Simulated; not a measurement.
# SmRh, PBE: a self-consistent calculation at fixed positions

Program: an electronic-structure code (development build), plane waves with its own PAW datasets. The cell is a known structure type with other elements put in, then strained and with its atoms displaced. It was generated, and needn't be a real material.

## Input

Lengths are in Å, energies in eV and positions fractional. Keys for the starting density, mixing and convergence are left out.

```yaml
crystal:
  lattice:
    - [3.507313, -0.017143, 0.00632]
    - [-0.017143, 3.514435, 0.001166]
    - [0.00632, 0.001166, 3.567085]
  atoms:
    - { symbol: Sm, position: [0.963016, 0.017309, 0.948225] }
    - { symbol: Rh, position: [0.523945, 0.420841, 0.537728] }
kpoints:
  mp_grid: { grid: [5, 5, 5], shift: [0.0, 0.0, 0.5] }
magnetization:
  spin_polarized: false
scf:
  occupations: { method: fermi_dirac }
  lower_state_search: "off"
hamiltonian:
  pseudopotentials: { kind: paw }
  xc: pbe
basis:
  ecutwfc: 420
```

## Result

- Free energy: -14644.0024 eV per cell, -7322.0012 eV per atom (its zero depends on the PAW datasets)
- Energy extrapolated to zero smearing: -14643.6428 eV per cell
- Valence electrons: 33
- k-points at the start of the run: 63
- Spin: not polarised

Electrons near each atom are the smooth valence density's integral over a sphere (radii in Å: Sm 1.40, Rh 1.40). The spheres may overlap, only waves up to 11 Å⁻¹ are summed, and the values aren't ionic charges.

| Atom | Electrons |
|---|---|
| Sm 1 | 13.88 |
| Rh 2 | 16.23 |

Long-wave Fourier components of the smooth valence density, as its integral over the cell times exp(-iG·r), in electrons:

| h k l | d, Å | Re | Im |
|---|---|---|---|
| 0 0 1 | 3.567 | -2.32 | 6.14 |
| 0 1 0 | 3.514 | -0.71 | -6.90 |
| 1 0 0 | 3.507 | -2.28 | 4.13 |
| 1 0 1 | 2.505 | 14.3 | 0.32 |
| 0 1 1 | 2.504 | 15.6 | 3.83 |
| 0 1 -1 | 2.503 | 13.0 | 3.06 |
| 1 0 -1 | 2.496 | 15.9 | 0.13 |
| 1 -1 0 | 2.495 | 13.7 | -3.06 |
| 1 1 0 | 2.470 | 15.2 | 3.87 |
| 1 -1 1 | 2.046 | -0.13 | 8.59 |
| 1 -1 -1 | 2.042 | -0.98 | 2.82 |
| 1 1 1 | 2.034 | -2.03 | 1.53 |
| 1 1 -1 | 2.028 | -0.52 | -4.78 |
| 0 0 2 | 1.784 | 8.05 | -0.08 |

This state isn't known to be the ground state.
